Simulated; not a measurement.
# Cd2Rh4O8, a composed functional: a self-consistent calculation at fixed positions

Program: an electronic-structure code (development build), plane waves with its own PAW datasets. The cell is strained, with displaced atoms. It was generated, and needn't be a real material.

## Input

Lengths are in Å, energies in eV and positions fractional. Keys for the starting density, mixing and convergence are left out.

```yaml
crystal:
  lattice:
    - [0.08642, 4.312726, 4.358629]
    - [4.472092, 0.020768, 4.424281]
    - [4.427716, 4.334002, 0.065144]
  atoms:
    - { symbol: Cd, position: [0.974, 0.017423, 0.000523] }
    - { symbol: Cd, position: [0.251918, 0.284426, 0.222617] }
    - { symbol: Rh, position: [0.637863, 0.616092, 0.612611] }
    - { symbol: Rh, position: [0.128911, 0.603045, 0.632227] }
    - { symbol: Rh, position: [0.608355, 0.628769, 0.160745] }
    - { symbol: Rh, position: [0.606244, 0.122963, 0.637109] }
    - { symbol: O, position: [0.374866, 0.383793, 0.396017] }
    - { symbol: O, position: [0.455845, 0.877617, 0.836212] }
    - { symbol: O, position: [0.362801, 0.383863, 0.83274] }
    - { symbol: O, position: [0.863201, 0.407648, 0.862601] }
    - { symbol: O, position: [0.811245, 0.385164, 0.386278] }
    - { symbol: O, position: [0.851662, 0.867372, 0.853329] }
    - { symbol: O, position: [0.392673, 0.811615, 0.40787] }
    - { symbol: O, position: [0.854572, 0.86883, 0.414725] }
kpoints:
  mp_grid: { grid: [4, 4, 4], shift: [0.5, 0.5, 0.5] }
magnetization:
  spin_polarized: false
scf:
  occupations: { method: fermi_dirac }
  lower_state_search: "off"
hamiltonian:
  pseudopotentials: { kind: paw }
  xc: { exchange: { rpw86: 0.42, slater: 0.58 }, correlation: vwn5 }
total_charge: -1
basis:
  ecutwfc: 420
```

## Result

- Free energy: -46424.1942 eV per cell, -3316.0139 eV per atom (its zero depends on the PAW datasets)
- Energy extrapolated to zero smearing: -46424.1294 eV per cell
- Valence electrons: 157
- k-points at the start of the run: 32
- Spin: not polarised

Electrons near each atom are the smooth valence density's integral over a sphere (radii in Å: Cd 1.40, Rh 1.40, O 0.95). The spheres may overlap, only waves up to 11 Å⁻¹ are summed, and the values aren't ionic charges.

| Atom | Electrons |
|---|---|
| Cd 1 | 19.08 |
| Cd 2 | 19.08 |
| Rh 3 | 16.66 |
| Rh 4 | 16.92 |
| Rh 5 | 16.93 |
| Rh 6 | 17.29 |
| O 7 | 5.76 |
| O 8 | 5.81 |
| O 9 | 5.82 |
| O 10 | 5.74 |
| O 11 | 5.81 |
| O 12 | 5.69 |
| O 13 | 5.77 |
| O 14 | 5.70 |

Long-wave Fourier components of the smooth valence density, as its integral over the cell times exp(-iG·r), in electrons:

| h k l | d, Å | Re | Im |
|---|---|---|---|
| 1 1 1 | 5.099 | -8.29 | -7.55 |
| 0 1 0 | 5.066 | -11.6 | 2.89 |
| 0 0 1 | 5.000 | -7.31 | 6.79 |
| 1 0 0 | 4.967 | -9.50 | 8.88 |
| 0 1 1 | 4.405 | 6.94 | -1.38 |
| 1 1 0 | 4.357 | -3.86 | 5.37 |
| 1 0 1 | 4.313 | 4.54 | 0.11 |
| 1 2 1 | 3.145 | 27.5 | -7.15 |
| 1 1 2 | 3.097 | 29.6 | 3.47 |
| 1 -1 0 | 3.067 | 28.1 | 9.69 |
| 0 1 -1 | 3.066 | 27.4 | -10.3 |
| 2 1 1 | 3.065 | 29.2 | 4.16 |
| 1 0 -1 | 3.053 | 28.9 | -2.32 |
| 1 2 2 | 2.678 | 21.2 | -28.3 |

This state isn't known to be the ground state.
